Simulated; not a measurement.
# RhGa2Li, a composed functional: a self-consistent calculation at fixed positions

Program: an electronic-structure code (development build), plane waves with its own PAW datasets. The cell is strained, with displaced atoms. It was generated, and needn't be a real material.

## Input

Lengths are in Å, energies in eV and positions fractional. Keys for the starting density, mixing and convergence are left out.

```yaml
crystal:
  lattice:
    - [0.006767, 2.940036, 2.966641]
    - [2.947164, -0.005053, 2.97846]
    - [2.970907, 2.975599, -0.028795]
  atoms:
    - { symbol: Rh, position: [0.482922, 0.564215, 0.445616] }
    - { symbol: Ga, position: [0.234241, 0.247292, 0.183032] }
    - { symbol: Ga, position: [0.696387, 0.738843, 0.87138] }
    - { symbol: Li, position: [0.977881, 0.982859, 0.985569] }
kpoints:
  mp_grid: { grid: [3, 3, 3], shift: [0, 0, 0] }
magnetization:
  spin_polarized: false
scf:
  occupations: { method: gaussian, width: 0.2428 }
hamiltonian:
  pseudopotentials: { kind: paw }
  xc: { preset: r2scan0, exx: 0.097 }
basis:
  ecutwfc: 500
```

## Result

The hybrid ran on the mesh above. Its free energy and density were then corrected to a 5×5×5 mesh, by adding the change that an r2SCAN run showed between the two meshes.

- Free energy: -14199.1931 eV per cell, -3549.7983 eV per atom (its zero depends on the PAW datasets)
- Valence electrons: 46
- k-points at the start of the run: 14
- Spin: not polarised

Electrons near each atom are the smooth valence density's integral over a sphere (radii in Å: Rh 1.40, Ga 1.40, Li 1.40). The spheres may overlap, only waves up to 11 Å⁻¹ are summed, and the values aren't ionic charges.

| Atom | Electrons |
|---|---|
| Rh 1 | 16.88 |
| Ga 2 | 12.50 |
| Ga 3 | 13.08 |
| Li 4 | 3.37 |

Long-wave Fourier components of the smooth valence density, as its integral over the cell times exp(-iG·r), in electrons:

| h k l | d, Å | Re | Im |
|---|---|---|---|
| 0 0 1 | 3.461 | 1.47 | -5.79 |
| 0 1 0 | 3.424 | -9.45 | 4.94 |
| 1 1 1 | 3.416 | -18.4 | -0.60 |
| 1 0 0 | 3.406 | -12.1 | -1.48 |
| 1 1 0 | 2.987 | -5.25 | -7.37 |
| 1 0 1 | 2.960 | -4.63 | 4.35 |
| 0 1 1 | 2.955 | -2.62 | 1.67 |
| 0 1 -1 | 2.117 | 18.2 | -2.35 |
| 1 0 -1 | 2.107 | 18.5 | 2.50 |
| 1 1 2 | 2.102 | 15.2 | 2.80 |
| 1 2 1 | 2.095 | 21.0 | -0.08 |
| 2 1 1 | 2.088 | 21.3 | 5.90 |
| 1 -1 0 | 2.081 | 21.6 | 5.94 |
| 1 1 -1 | 1.809 | -10.9 | -0.06 |

This state isn't known to be the ground state.
